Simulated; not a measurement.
# Mg2Tl, a composed functional: a self-consistent calculation at fixed positions

Program: an electronic-structure code (development build), plane waves with its own PAW datasets. The cell is a crystal's, with a point defect. It was generated, and needn't be a real material.

## Input

Lengths are in Å, energies in eV and positions fractional. Keys for the starting density, mixing and convergence are left out.

```yaml
crystal:
  lattice:
    - [0.00095, 3.489052, 3.50877]
    - [3.350816, 0.047438, 3.462282]
    - [3.382339, 3.474087, 0.015914]
  atoms:
    - { symbol: Mg, position: [0.208013, 0.289729, 0.277977] }
    - { symbol: Mg, position: [0.712957, 0.75436, 0.798963] }
    - { symbol: Tl, position: [0.012207, 0.985077, 0.964497] }
kpoints:
  mp_grid: { grid: [5, 5, 5], shift: [0.5, 0.0, 0.0] }
magnetization:
  spin_polarized: false
scf:
  occupations: { method: gaussian, width: 0.0145 }
  lower_state_search: "off"
hamiltonian:
  pseudopotentials: { kind: paw }
  xc: { exchange: r2scan, correlation: pbesol }
basis:
  ecutwfc: 500
```

## Result

- Free energy: -15329.3446 eV per cell, -5109.7815 eV per atom (its zero depends on the PAW datasets)
- Energy extrapolated to zero smearing: -15329.3444 eV per cell
- Valence electrons: 33
- k-points at the start of the run: 63
- Spin: not polarised

Electrons near each atom are the smooth valence density's integral over a sphere (radii in Å: Mg 1.40, Tl 1.40). The spheres may overlap, only waves up to 11 Å⁻¹ are summed, and the values aren't ionic charges.

| Atom | Electrons |
|---|---|
| Mg 1 | 8.84 |
| Mg 2 | 8.82 |
| Tl 3 | 11.49 |

Long-wave Fourier components of the smooth valence density, as its integral over the cell times exp(-iG·r), in electrons:

| h k l | d, Å | Re | Im |
|---|---|---|---|
| 1 1 1 | 3.988 | 9.16 | 2.08 |
| 1 0 0 | 3.986 | 9.16 | -0.64 |
| 0 0 1 | 3.965 | 9.71 | 1.75 |
| 0 1 0 | 3.916 | 7.04 | 1.08 |
| 1 1 0 | 3.477 | -6.79 | -1.50 |
| 1 0 1 | 3.457 | -6.99 | 1.07 |
| 0 1 1 | 3.366 | -6.29 | 7.94 |
| 2 1 1 | 2.474 | 18.1 | 2.36 |
| 0 1 -1 | 2.430 | 17.6 | 0.64 |
| 1 0 -1 | 2.429 | 16.3 | 4.48 |
| 1 1 2 | 2.423 | 16.5 | -2.35 |
| 1 2 1 | 2.408 | 17.0 | -1.68 |
| 1 -1 0 | 2.400 | 16.7 | 3.89 |
| 2 1 0 | 2.103 | 4.92 | 0.09 |

This state isn't known to be the ground state.
